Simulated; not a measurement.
# I3CsGe, a composed functional: a self-consistent calculation at fixed positions

Program: an electronic-structure code (development build), plane waves with its own PAW datasets. The cell is strained, with displaced atoms. It was generated, and needn't be a real material.

## Input

Lengths are in Å, energies in eV and positions fractional. Keys for the starting density, mixing and convergence are left out.

```yaml
crystal:
  lattice:
    - [4.112313, 2.354792, 3.551944]
    - [-4.171905, 2.445759, 3.560301]
    - [0.048984, -4.980214, 3.678688]
  atoms:
    - { symbol: I, position: [0.563246, 0.009986, 0.530016] }
    - { symbol: I, position: [0.517999, 0.493455, 0.950368] }
    - { symbol: I, position: [0.014283, 0.486762, 0.452619] }
    - { symbol: Cs, position: [0.050888, 0.029202, 0.982569] }
    - { symbol: Ge, position: [0.510768, 0.593897, 0.462405] }
kpoints:
  mp_grid: { grid: [3, 3, 3], shift: [0.0, 0.0, 0.5] }
magnetization:
  spin_polarized: false
scf:
  occupations: { method: fermi_dirac }
  lower_state_search: "off"
hamiltonian:
  pseudopotentials: { kind: paw }
  xc: { exchange: { rpbe: 0.83, slater: 0.17 }, correlation: pbesol }
basis:
  ecutwfc: 420
```

## Result

- Free energy: -32421.3293 eV per cell, -6484.2659 eV per atom (its zero depends on the PAW datasets)
- Energy extrapolated to zero smearing: -32421.3292 eV per cell
- Valence electrons: 74
- k-points at the start of the run: 14
- Spin: not polarised

Electrons near each atom are the smooth valence density's integral over a sphere (radii in Å: I 1.40, Cs 1.40, Ge 1.40). The spheres may overlap, only waves up to 11 Å⁻¹ are summed, and the values aren't ionic charges.

| Atom | Electrons |
|---|---|
| I 1 | 15.14 |
| I 2 | 15.09 |
| I 3 | 15.08 |
| Cs 4 | 6.68 |
| Ge 5 | 12.52 |

Long-wave Fourier components of the smooth valence density, as its integral over the cell times exp(-iG·r), in electrons:

| h k l | d, Å | Re | Im |
|---|---|---|---|
| 0 0 1 | 6.185 | -20.1 | 0.80 |
| 0 1 0 | 6.000 | -18.7 | 2.92 |
| 1 0 0 | 5.913 | -19.6 | 4.80 |
| 1 0 1 | 4.365 | 1.37 | -11.6 |
| 0 1 1 | 4.346 | 2.83 | -0.72 |
| 1 1 0 | 4.286 | 1.61 | -4.37 |
| 0 1 -1 | 4.269 | -0.26 | -10.6 |
| 1 0 -1 | 4.189 | 4.03 | 2.10 |
| 1 -1 0 | 4.141 | 2.47 | 9.27 |
| 1 1 1 | 3.595 | 26.0 | 1.79 |
| 1 -1 1 | 3.468 | 28.6 | -9.64 |
| 1 1 -1 | 3.455 | 28.9 | -4.84 |
| 1 -1 -1 | 3.415 | 25.0 | -15.6 |
| 0 0 2 | 3.093 | 38.4 | 13.2 |

This state isn't known to be the ground state.
